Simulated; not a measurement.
# O4Ag2Cu2, r2SCAN +U: a self-consistent calculation at fixed positions

Program: an electronic-structure code (development build), plane waves with its own PAW datasets. The cell matches entry 1509289 of the Crystallography Open Database, at 1.017 times its volume per atom.

## Input

Lengths are in Å, energies in eV and positions fractional. Keys for the starting density, mixing and convergence are left out.

```yaml
crystal:
  lattice:
    - [6.10998981, 0.0, 0.0]
    - [0.0, 2.82469869, 0.0]
    - [1.82379515, 0.0, -5.61739728]
  atoms:
    - { symbol: O, position: [0.1457, 0.0, 0.301] }
    - { symbol: O, position: [0.6457, 0.5, 0.301] }
    - { symbol: O, position: [0.3543, 0.5, 0.699] }
    - { symbol: O, position: [0.8543, 0.0, 0.699] }
    - { symbol: Ag, position: [0.0, 0.0, 0.0] }
    - { symbol: Ag, position: [0.5, 0.5, 0.0] }
    - { symbol: Cu, position: [0.0, 0.5, 0.5] }
    - { symbol: Cu, position: [0.5, 0.0, 0.5] }
kpoints:
  mp_grid: { grid: [3, 6, 3], shift: [0.0, 0.5, 0.0] }
magnetization:
  spin_polarized: true
scf:
  occupations: { method: fermi_dirac, width: 0.0204 }
hamiltonian:
  pseudopotentials: { kind: paw }
  xc: r2scan
  hubbard:
    projectors: all-electron-ortho-atomic
    sites: [{ species: Cu, l: d, u_eff: 6.87 }]
basis:
  ecutwfc: 500
```

## Result

- Free energy: -30734.6386 eV per cell, -3841.8298 eV per atom (its zero depends on the PAW datasets)
- Energy extrapolated to zero smearing: -30734.6365 eV per cell
- Valence electrons: 100
- k-points at the start of the run: 15
- Spin: collinear
- Total spin moment of the cell: about 0.0 μB

Electrons near each atom are the smooth valence density's integral over a sphere (radii in Å: O 0.95, Ag 1.40, Cu 1.40). The spheres may overlap, only waves up to 11 Å⁻¹ are summed, and the values aren't ionic charges. The spin moments are the program's own, from other spheres that don't overlap.

| Atom | Electrons | Spin moment, μB |
|---|---|---|
| O 1 | 5.62 | -0.17 |
| O 2 | 5.62 | -0.17 |
| O 3 | 5.62 | -0.17 |
| O 4 | 5.62 | -0.17 |
| Ag 5 | 17.92 | -0.16 |
| Ag 6 | 17.92 | -0.16 |
| Cu 7 | 19.45 | 0.48 |
| Cu 8 | 19.45 | 0.48 |

Long-wave Fourier components of the smooth valence density, as its integral over the cell times exp(-iG·r), in electrons:

| h k l | d, Å | Re | Im |
|---|---|---|---|
| 0 0 1 | 5.617 | -8.31 | 0.00 |
| 2 0 1 | 2.984 | -18.3 | 0.00 |
| 2 0 0 | 2.906 | 48.5 | 0.00 |
| 0 0 2 | 2.809 | 38.4 | 0.00 |
| 1 1 0 | 2.541 | 4.94 | 0.00 |
| 1 -1 0 | 2.541 | 4.94 | 0.00 |
| 1 1 1 | 2.442 | 33.0 | 0.00 |
| 1 -1 1 | 2.442 | 33.0 | 0.00 |
| 2 0 2 | 2.429 | 58.9 | 0.00 |
| 2 0 -1 | 2.307 | 9.07 | 0.00 |
| 1 1 -1 | 2.206 | 51.2 | 0.00 |
| 1 -1 -1 | 2.206 | 51.2 | 0.00 |
| 1 1 2 | 2.025 | -5.95 | 0.00 |
| 1 -1 2 | 2.025 | -5.95 | 0.00 |

This state isn't known to be the ground state.
